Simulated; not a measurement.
# Cu2FeGeCl4, PBE: a self-consistent calculation at fixed positions

Program: an electronic-structure code (development build), plane waves with its own PAW datasets. The cell is a known structure type with other elements put in, at an estimated volume. It was generated, and needn't be a real material.

## Input

Lengths are in Å, energies in eV and positions fractional. Keys for the starting density, mixing and convergence are left out.

```yaml
crystal:
  lattice:
    - [0.0, 5.6290567, 0.0]
    - [5.6290567, 0.0, 0.0]
    - [2.81452835, 2.81452835, -5.55506017]
  atoms:
    - { symbol: Cu, position: [0.75, 0.25, 0.5], spin: 1, spin_axis: [0.41185, 0.41185, -0.81287] }
    - { symbol: Cu, position: [0.25, 0.75, 0.5], spin: -1, spin_axis: [0.41185, 0.41185, -0.81287] }
    - { symbol: Fe, position: [0.0, 0.0, 0.0], spin: 4, spin_axis: [0.41185, 0.41185, -0.81287] }
    - { symbol: Ge, position: [0.5, 0.5, 0.0] }
    - { symbol: Cl, position: [0.1345, 0.1345, 0.249] }
    - { symbol: Cl, position: [0.8655, 0.3835, 0.751] }
    - { symbol: Cl, position: [0.6165, 0.6165, 0.249] }
    - { symbol: Cl, position: [0.3835, 0.8655, 0.751] }
kpoints:
  mp_grid: { grid: [4, 4, 3], shift: [0.5, 0.5, 0.5] }
magnetization:
  noncollinear: true
  spin_orbit: false
scf:
  occupations: { method: fermi_dirac }
hamiltonian:
  pseudopotentials: { kind: paw }
  xc: pbe
basis:
  ecutwfc: 420
```

## Result

- Free energy: -26342.3760 eV per cell, -3292.7970 eV per atom (its zero depends on the PAW datasets)
- Energy extrapolated to zero smearing: -26342.3033 eV per cell
- Valence electrons: 96
- k-points at the start of the run: 24
- Spin: spinor wavefunctions
- Total spin moment of the cell: about (1.0, 1.0, -2.0) μB

Electrons near each atom are the smooth valence density's integral over a sphere (radii in Å: Cu 1.40, Fe 1.40, Ge 1.40, Cl 1.28). The spheres may overlap, only waves up to 11 Å⁻¹ are summed, and the values aren't ionic charges. The spin moments are the program's own, under a smooth weight round each atom that overlaps its neighbours', so an atom can show some of a neighbour's spin and they needn't add up to the total.

| Atom | Electrons | Spin moment (x, y, z), μB |
|---|---|---|
| Cu 1 | 18.26 | 0.00, 0.00, 0.00 |
| Cu 2 | 18.26 | 0.00, 0.00, 0.00 |
| Fe 3 | 15.14 | 1.03, 1.03, -2.04 |
| Ge 4 | 12.86 | -0.03, -0.03, 0.06 |
| Cl 5 | 6.30 | 0.00, 0.00, -0.01 |
| Cl 6 | 6.30 | 0.00, 0.00, -0.01 |
| Cl 7 | 6.30 | 0.00, 0.00, -0.01 |
| Cl 8 | 6.30 | 0.00, 0.00, -0.01 |

Long-wave Fourier components of the smooth valence density, as its integral over the cell times exp(-iG·r), in electrons:

| h k l | d, Å | Re | Im |
|---|---|---|---|
| 0 0 1 | 5.555 | -8.18 | 0.00 |
| 0 1 0 | 5.021 | 1.24 | 0.00 |
| 0 1 1 | 5.021 | 1.24 | 0.00 |
| 1 0 0 | 5.021 | 1.24 | 0.00 |
| 1 0 1 | 5.021 | 1.24 | 0.00 |
| 1 1 1 | 3.980 | -8.21 | 0.00 |
| 1 -1 0 | 3.980 | -8.21 | 0.00 |
| 1 1 0 | 3.236 | 52.0 | -15.3 |
| 1 -1 1 | 3.236 | 52.0 | -15.3 |
| 1 -1 -1 | 3.236 | 52.0 | 15.3 |
| 1 1 2 | 3.236 | 52.0 | 15.3 |
| 0 1 -1 | 3.094 | 2.44 | 0.00 |
| 1 0 -1 | 3.094 | 2.44 | 0.00 |
| 0 1 2 | 3.094 | 2.44 | 0.00 |

This state isn't known to be the ground state.
